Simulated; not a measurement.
# NiMn3N, a composed functional: a self-consistent calculation at fixed positions

Program: an electronic-structure code (development build), plane waves with its own PAW datasets. The cell matches entry 1009044 of the Crystallography Open Database, at 1.021 times its volume per atom.

## Input

Lengths are in Å, energies in eV and positions fractional. Keys for the starting density, mixing and convergence are left out.

```yaml
crystal:
  lattice:
    - [3.912543, 0.0, 0.0]
    - [0.0, 3.912543, 0.0]
    - [0.0, 0.0, 3.912543]
  atoms:
    - { symbol: Ni, position: [0.0, 0.0, 0.0], spin: 2.0 }
    - { symbol: Mn, position: [0.0, 0.5, 0.5], spin: -4.5 }
    - { symbol: Mn, position: [0.5, 0.0, 0.5], spin: 4.5 }
    - { symbol: Mn, position: [0.5, 0.5, 0.0], spin: -4.5 }
    - { symbol: "N", position: [0.5, 0.5, 0.5] }
kpoints:
  mp_grid: { grid: [3, 3, 3], shift: [0, 0, 0] }
magnetization:
  spin_polarized: true
scf:
  occupations: { method: fermi_dirac, width: 0.0789 }
hamiltonian:
  pseudopotentials: { kind: paw }
  xc:
    exchange: pbe
    correlation: pbe
    exx: { coeff: 0.271, omega: 0.264 }
basis:
  ecutwfc: 420
```

## Result

The hybrid ran on the mesh above. Its free energy and density were then corrected to a 5×5×5 mesh, by adding the change that a PBE run showed between the two meshes.

- Free energy: -17916.7206 eV per cell, -3583.3441 eV per atom (its zero depends on the PAW datasets)
- Valence electrons: 68
- k-points at the start of the run: 6
- Spin: collinear
- Total spin moment of the cell: about -3.3 μB

Electrons near each atom are the smooth valence density's integral over a sphere (radii in Å: Ni 1.38, Mn 1.40, N 1.02). The spheres may overlap, only waves up to 11 Å⁻¹ are summed, and the values aren't ionic charges. The spin moments are the program's own, from other spheres that don't overlap.

| Atom | Electrons | Spin moment, μB |
|---|---|---|
| Ni 1 | 17.57 | 0.77 |
| Mn 2 | 14.76 | -3.50 |
| Mn 3 | 14.79 | 3.39 |
| Mn 4 | 14.76 | -3.50 |
| N 5 | 5.27 | 0.04 |

Long-wave Fourier components of the smooth valence density, as its integral over the cell times exp(-iG·r), in electrons:

| h k l | d, Å | Re | Im |
|---|---|---|---|
| 0 0 1 | 3.913 | -0.64 | 0.00 |
| 0 1 0 | 3.913 | -0.60 | 0.00 |
| 1 0 0 | 3.913 | -0.64 | 0.00 |
| 0 1 1 | 2.767 | 6.41 | 0.00 |
| 0 1 -1 | 2.767 | 6.41 | 0.00 |
| 1 0 1 | 2.767 | 6.45 | 0.00 |
| 1 0 -1 | 2.767 | 6.45 | 0.00 |
| 1 1 0 | 2.767 | 6.41 | 0.00 |
| 1 -1 0 | 2.767 | 6.41 | 0.00 |
| 1 1 1 | 2.259 | 34.1 | 0.00 |
| 1 1 -1 | 2.259 | 34.1 | 0.00 |
| 1 -1 1 | 2.259 | 34.1 | 0.00 |
| 1 -1 -1 | 2.259 | 34.1 | 0.00 |
| 0 0 2 | 1.956 | 34.5 | 0.00 |

This state isn't known to be the ground state.
